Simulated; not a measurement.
# NC2H3, a composed functional: a self-consistent calculation at fixed positions

Program: an electronic-structure code (development build), plane waves with its own PAW datasets. The system is an isolated atom, molecule or cluster in a periodic box.

## Input

Lengths are in Å, energies in eV and positions fractional. Keys for the starting density, mixing and convergence are left out.

```yaml
crystal:
  lattice:
    - [13.917496, 0.0, 0.0]
    - [0.0, 13.220821, 0.0]
    - [0.0, 0.0, 11.132205]
  atoms:
    - { symbol: "N", position: [0.437583601, 0.387823581, 0.473552922] }
    - { symbol: C, position: [0.485846184, 0.464498531, 0.489917921] }
    - { symbol: C, position: [0.551828499, 0.541173251, 0.519539908] }
    - { symbol: H, position: [0.36841011, 0.403476272, 0.460586757] }
    - { symbol: H, position: [0.63158989, 0.518668664, 0.519008261] }
    - { symbol: H, position: [0.532021172, 0.612176419, 0.539413243] }
kpoints:
  mp_grid: { grid: [1, 1, 1], shift: [0.0, 0.0, 0.0] }
magnetization:
  spin_polarized: false
scf:
  occupations: { method: fixed }
  lower_state_search: "off"
hamiltonian:
  pseudopotentials: { kind: paw }
  xc:
    exchange: { pbe: { weight: 1.0, kappa: 1.153, mu: 0.198 } }
    correlation: pbe
basis:
  ecutwfc: 420
```

## Result

- Free energy: -929.8669 eV per cell, -154.9778 eV per atom (its zero depends on the PAW datasets)
- Valence electrons: 16
- k-points at the start of the run: 1
- Spin: not polarised

Electrons near each atom are the smooth valence density's integral over a sphere (radii in Å: N 1.02, C 1.06, H 0.66). The spheres may overlap, only waves up to 11 Å⁻¹ are summed, and the values aren't ionic charges.

| Atom | Electrons |
|---|---|
| N 1 | 5.49 |
| C 2 | 4.63 |
| C 3 | 4.50 |
| H 4 | 0.95 |
| H 5 | 0.77 |
| H 6 | 0.96 |

Long-wave Fourier components of the smooth valence density, as its integral over the cell times exp(-iG·r), in electrons:

| h k l | d, Å | Re | Im |
|---|---|---|---|
| 1 0 0 | 13.918 | -14.5 | -0.69 |
| 0 1 0 | 13.221 | -13.7 | -2.87 |
| 0 0 1 | 11.132 | -15.2 | -0.44 |
| 1 1 0 | 9.585 | 10.3 | 2.72 |
| 1 -1 0 | 9.585 | 14.6 | -2.33 |
| 1 0 1 | 8.693 | 13.0 | 1.04 |
| 1 0 -1 | 8.693 | 14.4 | 0.28 |
| 0 1 1 | 8.515 | 12.1 | 2.99 |
| 0 1 -1 | 8.515 | 14.0 | 2.48 |
| 1 1 1 | 7.264 | -8.31 | -2.61 |
| 1 1 -1 | 7.264 | -11.2 | -2.59 |
| 1 -1 1 | 7.264 | -14.1 | 1.79 |
| 1 -1 -1 | 7.264 | -13.6 | 2.65 |
| 2 0 0 | 6.959 | 10.6 | 1.26 |

This state isn't known to be the ground state.
